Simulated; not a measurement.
# CsF3Hg, PBE: a self-consistent calculation at fixed positions

Program: an electronic-structure code (development build), plane waves with its own PAW datasets. The cell is a crystal's, with a point defect. It was generated, and needn't be a real material.

## Input

Lengths are in Å, energies in eV and positions fractional. Keys for the starting density, mixing and convergence are left out.

```yaml
crystal:
  lattice:
    - [4.707727, 0.031859, 0.01176]
    - [0.031859, 4.67097, 0.005518]
    - [0.01176, 0.005518, 4.631336]
  atoms:
    - { symbol: Cs, position: [0.003083, 0.99545, 0.011196] }
    - { symbol: F, position: [0.507516, 0.502777, 0.484771] }
    - { symbol: F, position: [0.996499, 0.482633, 0.521769] }
    - { symbol: F, position: [0.498695, 0.997276, 0.505434] }
    - { symbol: Hg, position: [0.473721, 0.493341, 0.006524] }
kpoints:
  mp_grid: { grid: [4, 4, 4], shift: [0.5, 0.0, 0.5] }
magnetization:
  spin_polarized: false
scf:
  occupations: { method: fermi_dirac }
  lower_state_search: "off"
hamiltonian:
  pseudopotentials: { kind: paw }
  xc: pbe
basis:
  ecutwfc: 420
```

## Result

- Free energy: -21906.1829 eV per cell, -4381.2366 eV per atom (its zero depends on the PAW datasets)
- Energy extrapolated to zero smearing: -21906.1111 eV per cell
- Valence electrons: 50
- k-points at the start of the run: 32
- Spin: not polarised

Electrons near each atom are the smooth valence density's integral over a sphere (radii in Å: Cs 1.40, F 0.96, Hg 1.40). The spheres may overlap, only waves up to 11 Å⁻¹ are summed, and the values aren't ionic charges.

| Atom | Electrons |
|---|---|
| Cs 1 | 6.68 |
| F 2 | 6.51 |
| F 3 | 6.54 |
| F 4 | 6.54 |
| Hg 5 | 18.36 |

Long-wave Fourier components of the smooth valence density, as the integral over the cell of the density times exp(-iG·r), in electrons:

| h k l | d, Å | Re | Im |
|---|---|---|---|
| 1 0 0 | 4.707 | -16.7 | -2.38 |
| 0 1 0 | 4.671 | -16.9 | -1.00 |
| 0 0 1 | 4.631 | 2.14 | -0.53 |
| 1 1 0 | 3.338 | 10.9 | 1.55 |
| 1 0 1 | 3.310 | -4.09 | -1.20 |
| 1 -1 0 | 3.293 | 10.9 | 1.87 |
| 1 0 -1 | 3.293 | -3.92 | -4.05 |
| 0 1 1 | 3.292 | -4.22 | 0.22 |
| 0 1 -1 | 3.285 | -4.38 | -0.28 |
| 1 1 1 | 2.715 | 18.9 | 1.51 |
| 1 1 -1 | 2.701 | 18.5 | 5.47 |
| 1 -1 1 | 2.686 | 18.7 | -1.04 |
| 1 -1 -1 | 2.682 | 18.7 | 2.92 |
| 2 0 0 | 2.354 | 24.5 | 2.97 |

This state isn't known to be the ground state.
